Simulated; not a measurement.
# Eu2Cd2Ge2Se8, PBE: a self-consistent calculation at fixed positions

Program: an electronic-structure code (development build), plane waves with its own PAW datasets. The cell is a crystal's, with a point defect. It was generated, and needn't be a real material.

## Input

Lengths are in Å, energies in eV and positions fractional. Keys for the starting density, mixing and convergence are left out.

```yaml
crystal:
  lattice:
    - [-10.754002, 0.234554, 0.262834]
    - [0.034344, -5.431011, 3.572302]
    - [-0.197483, 5.287024, 3.343022]
  atoms:
    - { symbol: Eu, position: [0.487704, 0.593865, 0.634581] }
    - { symbol: Eu, position: [0.990781, 0.651535, 0.63137] }
    - { symbol: Cd, position: [0.262762, 0.926427, 0.350202] }
    - { symbol: Ge, position: [0.743715, 0.407253, 0.945531] }
    - { symbol: Se, position: [0.264553, 0.32952, 0.438896] }
    - { symbol: Se, position: [0.751573, 0.523262, 0.341125] }
    - { symbol: Se, position: [0.434977, 0.681474, 0.135269] }
    - { symbol: Se, position: [0.584082, 0.125903, 0.69636] }
    - { symbol: Se, position: [0.082413, 0.706349, 0.142425] }
    - { symbol: Se, position: [0.930939, 0.143899, 0.699152] }
    - { symbol: Se, position: [0.761134, 0.781904, 0.95573] }
    - { symbol: Se, position: [0.282747, 0.949061, 0.751114] }
    - { symbol: Ge, position: [0.258014, 0.386103, 0.049589] }
    - { symbol: Cd, position: [0.738989, 0.017344, 0.35737] }
kpoints:
  mp_grid: { grid: [2, 3, 3], shift: [0.0, 0.5, 0.5] }
magnetization:
  spin_polarized: false
scf:
  occupations: { method: fermi_dirac }
  lower_state_search: "off"
hamiltonian:
  pseudopotentials: { kind: paw }
  xc: pbe
basis:
  ecutwfc: 420
```

## Result

- Free energy: -86380.1373 eV per cell, -6170.0098 eV per atom (its zero depends on the PAW datasets)
- Energy extrapolated to zero smearing: -86379.1965 eV per cell
- Valence electrons: 230
- k-points at the start of the run: 10
- Spin: not polarised

Electrons near each atom are the smooth valence density's integral over a sphere (radii in Å: Eu 1.40, Cd 1.40, Ge 1.40, Se 1.40). The spheres may overlap, only waves up to 11 Å⁻¹ are summed, and the values aren't ionic charges.

| Atom | Electrons |
|---|---|
| Eu 1 | 14.61 |
| Eu 2 | 14.60 |
| Cd 3 | 19.11 |
| Ge 4 | 12.95 |
| Se 5 | 15.10 |
| Se 6 | 15.08 |
| Se 7 | 15.12 |
| Se 8 | 14.98 |
| Se 9 | 14.99 |
| Se 10 | 14.91 |
| Se 11 | 15.18 |
| Se 12 | 15.02 |
| Ge 13 | 12.61 |
| Cd 14 | 18.83 |

Long-wave Fourier components of the smooth valence density, as the integral over the cell of the density times exp(-iG·r), in electrons:

| h k l | d, Å | Re | Im |
|---|---|---|---|
| 1 0 0 | 10.737 | -7.45 | 0.47 |
| 0 1 0 | 5.921 | -1.49 | 23.9 |
| 0 0 1 | 5.689 | -14.8 | -0.93 |
| 2 0 0 | 5.368 | -53.2 | 11.4 |
| 0 1 -1 | 5.351 | -40.6 | 5.10 |
| 1 1 0 | 5.224 | 7.19 | 0.04 |
| 1 0 1 | 5.167 | -11.8 | 6.28 |
| 1 -1 0 | 5.147 | -4.73 | -6.87 |
| 1 0 -1 | 4.898 | 14.6 | 5.23 |
| 1 -1 1 | 4.878 | 9.40 | -1.29 |
| 1 1 -1 | 4.706 | -6.20 | -4.23 |
| 2 0 1 | 4.037 | -12.3 | 41.5 |
| 2 1 0 | 4.012 | -22.2 | 19.2 |
| 2 -1 0 | 3.943 | -16.5 | -21.3 |

This state isn't known to be the ground state. Spin polarisation was switched off, and a magnetic state may lie much lower.
